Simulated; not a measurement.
# AlCu2Mn, a composed functional: a self-consistent calculation at fixed positions

Program: an electronic-structure code (development build), plane waves with its own PAW datasets. The cell is strained, with displaced atoms. It was generated, and needn't be a real material.

## Input

Lengths are in Å, energies in eV and positions fractional. Keys for the starting density, mixing and convergence are left out.

```yaml
crystal:
  lattice:
    - [-0.08253, 3.105291, 3.086391]
    - [2.899674, 0.05506, 2.948801]
    - [2.889476, 2.957503, 0.065258]
  atoms:
    - { symbol: Al, position: [0.100472, 0.885572, 0.995686] }
    - { symbol: Cu, position: [0.302618, 0.275546, 0.243438] }
    - { symbol: Cu, position: [0.774601, 0.785799, 0.712108] }
    - { symbol: Mn, position: [0.541404, 0.538288, 0.467669] }
kpoints:
  mp_grid: { grid: [5, 5, 5], shift: [0.0, 0.5, 0.5] }
magnetization:
  spin_polarized: false
scf:
  occupations: { method: gaussian, width: 0.0694 }
  lower_state_search: "off"
hamiltonian:
  pseudopotentials: { kind: paw }
  xc: { exchange: { pbe: 0.59, b88: 0.41 }, correlation: lyp }
basis:
  ecutwfc: 420
```

## Result

- Free energy: -17697.7216 eV per cell, -4424.4304 eV per atom (its zero depends on the PAW datasets)
- Energy extrapolated to zero smearing: -17697.7147 eV per cell
- Valence electrons: 56
- k-points at the start of the run: 63
- Spin: not polarised

Electrons near each atom are the smooth valence density's integral over a sphere (radii in Å: Al 1.40, Cu 1.40, Mn 1.40). The spheres may overlap, only waves up to 11 Å⁻¹ are summed, and the values aren't ionic charges.

| Atom | Electrons |
|---|---|
| Al 1 | 2.61 |
| Cu 2 | 18.92 |
| Cu 3 | 18.82 |
| Mn 4 | 14.63 |

Long-wave Fourier components of the smooth valence density, as its integral over the cell times exp(-iG·r), in electrons:

| h k l | d, Å | Re | Im |
|---|---|---|---|
| 1 0 0 | 3.575 | -13.0 | 3.02 |
| 1 1 1 | 3.445 | -5.40 | 2.08 |
| 0 1 0 | 3.364 | -9.32 | 3.10 |
| 0 0 1 | 3.349 | -13.1 | -2.66 |
| 1 0 1 | 2.998 | -17.7 | 2.01 |
| 1 1 0 | 2.979 | -16.7 | 7.34 |
| 0 1 1 | 2.934 | -18.2 | 1.51 |
| 2 1 1 | 2.188 | 27.1 | -16.4 |
| 1 -1 0 | 2.129 | 31.5 | -1.20 |
| 1 0 -1 | 2.115 | 28.9 | -12.3 |
| 1 2 1 | 2.067 | 26.9 | -14.9 |
| 1 1 2 | 2.066 | 29.8 | -4.24 |
| 0 1 -1 | 2.046 | 28.4 | -10.8 |
| 2 0 1 | 1.857 | -1.24 | 0.35 |

This state isn't known to be the ground state.
